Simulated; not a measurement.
# Mo2Hg2, revPBE: a self-consistent calculation at fixed positions

Program: an electronic-structure code (development build), plane waves with its own PAW datasets. The cell is a known structure type with other elements put in, at an estimated volume. It was generated, and needn't be a real material.

## Input

Lengths are in Å, energies in eV and positions fractional. Keys for the starting density, mixing and convergence are left out.

```yaml
crystal:
  lattice:
    - [0.0, 3.5812353, 0.0]
    - [3.5812353, 0.0, 0.0]
    - [1.79061765, 1.79061765, -6.12466511]
  atoms:
    - { symbol: Mo, position: [0.0, 0.0, 0.0] }
    - { symbol: Mo, position: [0.75, 0.25, 0.5] }
    - { symbol: Hg, position: [0.5, 0.5, 0.0] }
    - { symbol: Hg, position: [0.25, 0.75, 0.5] }
kpoints:
  mp_grid: { grid: [5, 5, 3], shift: [0.0, 0.0, 0.0] }
magnetization:
  spin_polarized: false
scf:
  occupations: { method: fermi_dirac }
  lower_state_search: "off"
hamiltonian:
  pseudopotentials: { kind: paw }
  xc: revpbe
basis:
  ecutwfc: 420
```

## Result

- Free energy: -37561.6194 eV per cell, -9390.4048 eV per atom (its zero depends on the PAW datasets)
- Energy extrapolated to zero smearing: -37561.4948 eV per cell
- Valence electrons: 68
- k-points at the start of the run: 24
- Spin: not polarised

Electrons near each atom are the smooth valence density's integral over a sphere (radii in Å: Mo 1.40, Hg 1.40). The spheres may overlap, only waves up to 11 Å⁻¹ are summed, and the values aren't ionic charges.

| Atom | Electrons |
|---|---|
| Mo 1 | 12.64 |
| Mo 2 | 12.64 |
| Hg 3 | 19.06 |
| Hg 4 | 19.06 |

Long-wave Fourier components of the smooth valence density, as its integral over the cell times exp(-iG·r), in electrons:

| h k l | d, Å | Re | Im |
|---|---|---|---|
| 0 1 0 | 3.437 | -5.09 | 5.09 |
| 0 1 1 | 3.437 | -5.09 | -5.09 |
| 1 0 0 | 3.437 | -5.09 | -5.09 |
| 1 0 1 | 3.437 | -5.09 | 5.09 |
| 0 0 2 | 3.062 | 41.1 | 0.00 |
| 0 1 2 | 2.692 | -4.52 | 4.52 |
| 0 1 -1 | 2.692 | -4.53 | -4.53 |
| 1 0 2 | 2.692 | -4.52 | -4.52 |
| 1 0 -1 | 2.692 | -4.53 | 4.53 |
| 1 1 0 | 2.340 | 30.4 | 0.00 |
| 1 1 2 | 2.340 | 30.4 | 0.00 |
| 1 -1 1 | 2.340 | 30.4 | 0.00 |
| 1 -1 -1 | 2.340 | 30.4 | 0.00 |
| 0 1 3 | 2.022 | -3.26 | -3.26 |

This state isn't known to be the ground state.
